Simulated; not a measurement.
# F6TiAg, LDA with spin-orbit coupling: a self-consistent calculation at fixed positions

Program: an electronic-structure code (development build), plane waves with its own PAW datasets. The cell matches entry 1509334 of the Crystallography Open Database, at 1.026 times its volume per atom.

## Input

Lengths are in Å, energies in eV and positions fractional. Keys for the starting density, mixing and convergence are left out.

```yaml
crystal:
  lattice:
    - [5.204437, 0.0, 0.0]
    - [-2.481427, 4.575931, 0.0]
    - [-0.126863, -3.02284, 4.858917]
  atoms:
    - { symbol: F, position: [0.5802, 0.4397, 0.7236] }
    - { symbol: F, position: [0.4198, 0.5603, 0.2764] }
    - { symbol: Ti, position: [0.5, 0.0, 0.5] }
    - { symbol: F, position: [0.2685, 0.8775, 0.7277] }
    - { symbol: F, position: [0.7315, 0.1225, 0.2723] }
    - { symbol: F, position: [0.8632, 0.1258, 0.7329] }
    - { symbol: F, position: [0.1368, 0.8742, 0.2671] }
    - { symbol: Ag, position: [0.0, 0.0, 0.0] }
kpoints:
  mp_grid: { grid: [4, 5, 4], shift: [0.5, 0.0, 0.5] }
magnetization:
  noncollinear: true
  spin_orbit: true
scf:
  occupations: { method: gaussian, width: 0.1678 }
hamiltonian:
  pseudopotentials: { kind: paw_fr }
  xc: lda
basis:
  ecutwfc: 420
```

## Result

- Free energy: -14676.1355 eV per cell, -1834.5169 eV per atom (its zero depends on the PAW datasets)
- Energy extrapolated to zero smearing: -14676.0876 eV per cell
- Valence electrons: 73
- k-points at the start of the run: 40
- Spin: spinor wavefunctions, with every site's spin moment under 0.01 μB

Electrons near each atom are the smooth valence density's integral over a sphere (radii in Å: F 0.96, Ti 1.40, Ag 1.40). The spheres may overlap, only waves up to 11 Å⁻¹ are summed, and the values aren't ionic charges.

| Atom | Electrons |
|---|---|
| F 1 | 6.67 |
| F 2 | 6.67 |
| Ti 3 | 12.15 |
| F 4 | 6.66 |
| F 5 | 6.66 |
| F 6 | 6.66 |
| F 7 | 6.66 |
| Ag 8 | 17.81 |

Long-wave Fourier components of the smooth valence density, as the integral over the cell of the density times exp(-iG·r), in electrons:

| h k l | d, Å | Re | Im |
|---|---|---|---|
| 0 0 1 | 4.859 | 1.20 | 0.00 |
| 0 1 -1 | 4.359 | 1.26 | 0.00 |
| 1 0 0 | 4.358 | 2.06 | 0.00 |
| 1 -1 0 | 4.289 | 3.60 | 0.00 |
| 0 1 0 | 3.885 | 28.6 | 0.00 |
| 1 0 -1 | 3.885 | 26.8 | 0.00 |
| 1 -1 1 | 3.793 | 27.4 | 0.00 |
| 0 1 -2 | 2.843 | 14.4 | 0.00 |
| 1 0 1 | 2.843 | 17.1 | 0.00 |
| 1 -1 -1 | 2.841 | 14.7 | 0.00 |
| 1 1 -1 | 2.662 | 5.77 | 0.00 |
| 1 -2 1 | 2.602 | 3.64 | 0.00 |
| 2 -1 0 | 2.601 | 2.34 | 0.00 |
| 0 1 1 | 2.465 | 8.13 | 0.00 |

A later search on this cell and these settings reached a lower state, so the state above isn't the ground state.
